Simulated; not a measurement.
# Cu4CaAs2, a composed functional: a self-consistent calculation at fixed positions

Program: an electronic-structure code (development build), plane waves with its own PAW datasets. The cell is a known structure type with other elements put in, at an estimated volume. It was generated, and needn't be a real material.

## Input

Lengths are in Å, energies in eV and positions fractional. Keys for the starting density, mixing and convergence are left out.

```yaml
crystal:
  lattice:
    - [4.124843, 0.0, 0.0]
    - [-2.062421, 3.572224, 0.0]
    - [-2.062421, 1.190741, 7.610695]
  atoms:
    - { symbol: Cu, position: [0.4378, 0.5622, 0.3134] }
    - { symbol: Cu, position: [0.5622, 0.4378, 0.6866] }
    - { symbol: Cu, position: [0.1435, 0.8565, 0.4305] }
    - { symbol: Cu, position: [0.8565, 0.1435, 0.5695] }
    - { symbol: Ca, position: [0.0, 0.0, 0.0] }
    - { symbol: As, position: [0.2493, 0.7507, 0.7479] }
    - { symbol: As, position: [0.7507, 0.2493, 0.2521] }
kpoints:
  mp_grid: { grid: [5, 5, 3], shift: [0.5, 0.5, 0.5] }
magnetization:
  spin_polarized: false
scf:
  occupations: { method: methfessel_paxton, width: 0.0682 }
  lower_state_search: "off"
hamiltonian:
  pseudopotentials: { kind: paw }
  xc:
    exchange: { pbe: { weight: 1.0, kappa: 1.258, mu: 0.1819 } }
    correlation: pbe
basis:
  ecutwfc: 420
```

## Result

- Free energy: -37939.9713 eV per cell, -5419.9959 eV per atom (its zero depends on the PAW datasets)
- Energy extrapolated to zero smearing: -37939.9716 eV per cell
- Valence electrons: 116
- k-points at the start of the run: 24
- Spin: not polarised

Electrons near each atom are the smooth valence density's integral over a sphere (radii in Å: Cu 1.40, Ca 1.40, As 1.40). The spheres may overlap, only waves up to 11 Å⁻¹ are summed, and the values aren't ionic charges.

| Atom | Electrons |
|---|---|
| Cu 1 | 18.80 |
| Cu 2 | 18.80 |
| Cu 3 | 18.76 |
| Cu 4 | 18.76 |
| Ca 5 | 8.55 |
| As 6 | 14.31 |
| As 7 | 14.31 |

Long-wave Fourier components of the smooth valence density, as its integral over the cell times exp(-iG·r), in electrons:

| h k l | d, Å | Re | Im |
|---|---|---|---|
| 0 0 1 | 7.611 | -38.4 | 0.00 |
| 0 0 2 | 3.805 | -18.2 | 0.00 |
| 1 -1 -1 | 3.529 | -3.05 | 0.00 |
| 0 1 0 | 3.529 | -3.05 | 0.00 |
| 1 0 0 | 3.529 | -3.05 | 0.00 |
| 0 1 1 | 3.409 | -0.86 | 0.00 |
| 1 0 -1 | 3.409 | -0.86 | 0.00 |
| 1 -1 0 | 3.409 | -0.86 | 0.00 |
| 0 1 -1 | 3.028 | -0.04 | 0.00 |
| 1 0 1 | 3.028 | -0.04 | 0.00 |
| 1 -1 -2 | 3.028 | -0.08 | 0.00 |
| 0 1 2 | 2.814 | 10.5 | 0.00 |
| 1 0 -2 | 2.814 | 10.5 | 0.00 |
| 1 -1 1 | 2.814 | 10.5 | 0.00 |

This state isn't known to be the ground state.
